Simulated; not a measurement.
# Os2Hf2, PBE: a self-consistent calculation at fixed positions

Program: an electronic-structure code (development build), plane waves with its own PAW datasets. The cell is strained, with displaced atoms. It was generated, and needn't be a real material.

## Input

Lengths are in Å, energies in eV and positions fractional. Keys for the starting density, mixing and convergence are left out.

```yaml
crystal:
  lattice:
    - [3.322004, -0.012077, -3.29556]
    - [0.003556, 3.342801, 0.015634]
    - [3.285832, 0.01919, 3.259388]
  atoms:
    - { symbol: Os, position: [0.013431, 0.507688, 0.500474] }
    - { symbol: Os, position: [0.410135, 0.52353, 0.955381] }
    - { symbol: Hf, position: [0.955008, 0.979609, 0.912643] }
    - { symbol: Hf, position: [0.497587, 0.971161, 0.471209] }
kpoints:
  mp_grid: { grid: [4, 5, 4], shift: [0.0, 0.5, 0.5] }
magnetization:
  spin_polarized: false
scf:
  occupations: { method: gaussian, width: 0.0179 }
  lower_state_search: "off"
hamiltonian:
  pseudopotentials: { kind: paw }
  xc: pbe
basis:
  ecutwfc: 420
```

## Result

- Free energy: -54212.6504 eV per cell, -13553.1626 eV per atom (its zero depends on the PAW datasets)
- Energy extrapolated to zero smearing: -54212.6502 eV per cell
- Valence electrons: 84
- k-points at the start of the run: 40
- Spin: not polarised

Electrons near each atom are the smooth valence density's integral over a sphere (radii in Å: Os 1.40, Hf 1.40). The spheres may overlap, only waves up to 11 Å⁻¹ are summed, and the values aren't ionic charges.

| Atom | Electrons |
|---|---|
| Os 1 | 15.01 |
| Os 2 | 14.90 |
| Hf 3 | 24.34 |
| Hf 4 | 24.12 |

Long-wave Fourier components of the smooth valence density, as its integral over the cell times exp(-iG·r), in electrons:

| h k l | d, Å | Re | Im |
|---|---|---|---|
| 1 0 0 | 4.679 | 1.08 | -2.11 |
| 0 0 1 | 4.628 | -3.28 | 10.9 |
| 0 1 0 | 3.343 | 16.6 | 7.79 |
| 1 0 1 | 3.304 | 14.0 | 10.7 |
| 1 0 -1 | 3.277 | 16.5 | -9.93 |
| 1 -1 0 | 2.727 | -1.96 | 10.8 |
| 0 1 1 | 2.720 | -2.46 | 2.94 |
| 1 1 0 | 2.713 | -1.62 | 7.62 |
| 0 1 -1 | 2.699 | -0.64 | -3.60 |
| 1 1 1 | 2.352 | 33.3 | 20.4 |
| 1 -1 -1 | 2.351 | 39.4 | -7.79 |
| 1 -1 1 | 2.347 | 35.5 | 14.8 |
| 2 0 0 | 2.340 | 35.7 | 12.9 |
| 1 1 -1 | 2.329 | 41.3 | -1.70 |

This state isn't known to be the ground state.
